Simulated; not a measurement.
# GeCsI3, r2SCAN: a self-consistent calculation at fixed positions

Program: an electronic-structure code (development build), plane waves with its own PAW datasets. The cell is a known structure type with other elements put in, then strained and with its atoms displaced. It was generated, and needn't be a real material.

## Input

Lengths are in Å, energies in eV and positions fractional. Keys for the starting density, mixing and convergence are left out.

```yaml
crystal:
  lattice:
    - [6.12043, 0.116046, 0.044599]
    - [0.116046, 6.292583, -0.050247]
    - [0.044599, -0.050247, 6.154341]
  atoms:
    - { symbol: Ge, position: [0.057154, 0.979082, 0.012289] }
    - { symbol: Cs, position: [0.496334, 0.529847, 0.482506] }
    - { symbol: I, position: [0.505372, 0.017372, 0.003245] }
    - { symbol: I, position: [0.000689, 0.587798, 0.025996] }
    - { symbol: I, position: [0.100503, 0.977964, 0.482945] }
kpoints:
  mp_grid: { grid: [3, 3, 3], shift: [0.5, 0.0, 0.0] }
magnetization:
  spin_polarized: false
scf:
  occupations: { method: fermi_dirac, width: 0.0544 }
  lower_state_search: "off"
hamiltonian:
  pseudopotentials: { kind: paw }
  xc: r2scan
basis:
  ecutwfc: 500
```

## Result

- Free energy: -32577.0889 eV per cell, -6515.4178 eV per atom (its zero depends on the PAW datasets)
- Energy extrapolated to zero smearing: -32577.0889 eV per cell
- Valence electrons: 74
- k-points at the start of the run: 14
- Spin: not polarised

Electrons near each atom are the smooth valence density's integral over a sphere (radii in Å: Ge 1.40, Cs 1.40, I 1.40). The spheres may overlap, only waves up to 11 Å⁻¹ are summed, and the values aren't ionic charges.

| Atom | Electrons |
|---|---|
| Ge 1 | 12.62 |
| Cs 2 | 6.67 |
| I 3 | 15.10 |
| I 4 | 15.17 |
| I 5 | 15.10 |

Long-wave Fourier components of the smooth valence density, as its integral over the cell times exp(-iG·r), in electrons:

| h k l | d, Å | Re | Im |
|---|---|---|---|
| 0 1 0 | 6.289 | 22.8 | 11.1 |
| 0 0 1 | 6.153 | 20.5 | -5.96 |
| 1 0 0 | 6.117 | 17.0 | -12.8 |
| 1 1 0 | 4.469 | 3.53 | -0.82 |
| 0 1 -1 | 4.435 | 3.78 | 4.19 |
| 1 0 1 | 4.371 | 3.75 | 1.00 |
| 0 1 1 | 4.362 | 6.76 | 3.87 |
| 1 0 -1 | 4.306 | 6.02 | 7.38 |
| 1 -1 0 | 4.305 | 0.16 | -20.9 |
| 1 1 -1 | 3.618 | -25.6 | 12.0 |
| 1 1 1 | 3.615 | -25.2 | 11.0 |
| 1 -1 1 | 3.564 | -26.4 | -4.69 |
| 1 -1 -1 | 3.491 | -21.6 | -4.26 |
| 0 2 0 | 3.144 | 37.6 | -7.61 |

This state isn't known to be the ground state.
